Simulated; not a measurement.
# Li2S2Rb2, r2SCANh: a self-consistent calculation at fixed positions

Program: an electronic-structure code (development build), plane waves with its own PAW datasets. The cell is strained, with displaced atoms. It was generated, and needn't be a real material.

## Input

Lengths are in Å, energies in eV and positions fractional. Keys for the starting density, mixing and convergence are left out.

```yaml
crystal:
  lattice:
    - [4.429528, -0.000637, -0.002086]
    - [-0.000637, 4.419054, 0.000948]
    - [-0.003421, 0.001555, 7.258743]
  atoms:
    - { symbol: Li, position: [0.048818, 0.993463, 0.965177] }
    - { symbol: Li, position: [0.483987, 0.461512, 0.990129] }
    - { symbol: S, position: [0.885427, 0.565344, 0.180176] }
    - { symbol: S, position: [0.471749, 0.98886, 0.883301] }
    - { symbol: Rb, position: [0.997568, 0.589194, 0.657319] }
    - { symbol: Rb, position: [0.457607, 0.988962, 0.358388] }
kpoints:
  mp_grid: { grid: [2, 2, 2], shift: [0, 0, 0] }
magnetization:
  spin_polarized: false
scf:
  occupations: { method: fermi_dirac }
hamiltonian:
  pseudopotentials: { kind: paw }
  xc: r2scanh
basis:
  ecutwfc: 500
```

## Result

The hybrid ran on the mesh above. Its free energy and density were then corrected to a 4×4×3 mesh, by adding the change that an r2SCAN run showed between the two meshes.

- Free energy: -8784.2106 eV per cell, -1464.0351 eV per atom (its zero depends on the PAW datasets)
- Valence electrons: 36
- k-points at the start of the run: 8
- Spin: not polarised

Electrons near each atom are the smooth valence density's integral over a sphere (radii in Å: Li 1.40, S 1.32, Rb 1.40). The spheres may overlap, only waves up to 11 Å⁻¹ are summed, and the values aren't ionic charges.

| Atom | Electrons |
|---|---|
| Li 1 | 3.24 |
| Li 2 | 3.06 |
| S 3 | 5.33 |
| S 4 | 5.46 |
| Rb 5 | 7.48 |
| Rb 6 | 7.49 |

Long-wave Fourier components of the smooth valence density, as the integral over the cell of the density times exp(-iG·r), in electrons:

| h k l | d, Å | Re | Im |
|---|---|---|---|
| 0 0 1 | 7.259 | 2.71 | -0.25 |
| 1 0 0 | 4.429 | -0.91 | -0.30 |
| 0 1 0 | 4.419 | 1.34 | 5.21 |
| 1 0 -1 | 3.783 | -3.14 | -3.00 |
| 1 0 1 | 3.780 | 0.39 | 4.12 |
| 0 1 1 | 3.775 | -0.40 | -3.17 |
| 0 1 -1 | 3.774 | 1.33 | 0.41 |
| 0 0 2 | 3.629 | -1.31 | 2.33 |
| 1 -1 0 | 3.129 | -8.55 | -7.23 |
| 1 1 0 | 3.128 | -9.95 | -0.68 |
| 1 -1 -1 | 2.874 | 5.97 | -0.31 |
| 1 1 -1 | 2.873 | 7.81 | -1.96 |
| 1 -1 1 | 2.872 | 5.03 | -0.39 |
| 1 1 1 | 2.872 | 2.03 | 0.06 |

This state isn't known to be the ground state.
